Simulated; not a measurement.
# InSm3N, a composed functional: a self-consistent calculation at fixed positions

Program: an electronic-structure code (development build), plane waves with its own PAW datasets. The cell is a crystal's, with a point defect. It was generated, and needn't be a real material.

## Input

Lengths are in Å, energies in eV and positions fractional. Keys for the starting density, mixing and convergence are left out.

```yaml
crystal:
  lattice:
    - [5.10496, -0.006938, -0.002027]
    - [-0.006938, 5.135875, -0.003321]
    - [-0.002027, -0.003321, 5.075809]
  atoms:
    - { symbol: In, position: [0.47203, 0.486199, 0.986966] }
    - { symbol: Sm, position: [0.014746, 0.486301, 0.503335] }
    - { symbol: Sm, position: [0.491415, 0.002021, 0.477379] }
    - { symbol: Sm, position: [0.014285, 0.995832, 0.013152] }
    - { symbol: "N", position: [0.523054, 0.477304, 0.479502] }
kpoints:
  mp_grid: { grid: [4, 4, 4], shift: [0.5, 0.5, 0.5] }
magnetization:
  spin_polarized: false
scf:
  occupations: { method: fermi_dirac }
  lower_state_search: "off"
hamiltonian:
  pseudopotentials: { kind: paw }
  xc:
    exchange: { pbe: { weight: 1.0, kappa: 0.741, mu: 0.1597 } }
    correlation: lda
basis:
  ecutwfc: 420
```

## Result

- Free energy: -30715.8107 eV per cell, -6143.1621 eV per atom (its zero depends on the PAW datasets)
- Energy extrapolated to zero smearing: -30714.7440 eV per cell
- Valence electrons: 66
- k-points at the start of the run: 32
- Spin: not polarised

Electrons near each atom are the smooth valence density's integral over a sphere (radii in Å: In 1.40, Sm 1.40, N 1.02). The spheres may overlap, only waves up to 11 Å⁻¹ are summed, and the values aren't ionic charges.

| Atom | Electrons |
|---|---|
| In 1 | 11.45 |
| Sm 2 | 13.74 |
| Sm 3 | 13.75 |
| Sm 4 | 13.75 |
| N 5 | 4.66 |

Long-wave Fourier components of the smooth valence density, as the integral over the cell of the density times exp(-iG·r), in electrons:

| h k l | d, Å | Re | Im |
|---|---|---|---|
| 0 1 0 | 5.136 | -2.42 | -2.49 |
| 1 0 0 | 5.105 | -2.43 | -4.19 |
| 0 0 1 | 5.076 | -6.35 | -2.24 |
| 1 -1 0 | 3.626 | 2.47 | -0.40 |
| 1 1 0 | 3.616 | 2.23 | 1.25 |
| 0 1 -1 | 3.612 | 5.29 | 3.81 |
| 0 1 1 | 3.608 | 5.30 | -1.63 |
| 1 0 -1 | 3.601 | 5.14 | -2.16 |
| 1 0 1 | 3.598 | 5.26 | -0.95 |
| 1 -1 1 | 2.951 | 29.0 | 0.23 |
| 1 -1 -1 | 2.950 | 29.7 | -0.79 |
| 1 1 -1 | 2.947 | 29.4 | 1.23 |
| 1 1 1 | 2.943 | 28.8 | 2.16 |
| 0 2 0 | 2.568 | 31.3 | 3.42 |

This state isn't known to be the ground state. Spin polarisation was switched off, and a magnetic state may lie much lower.
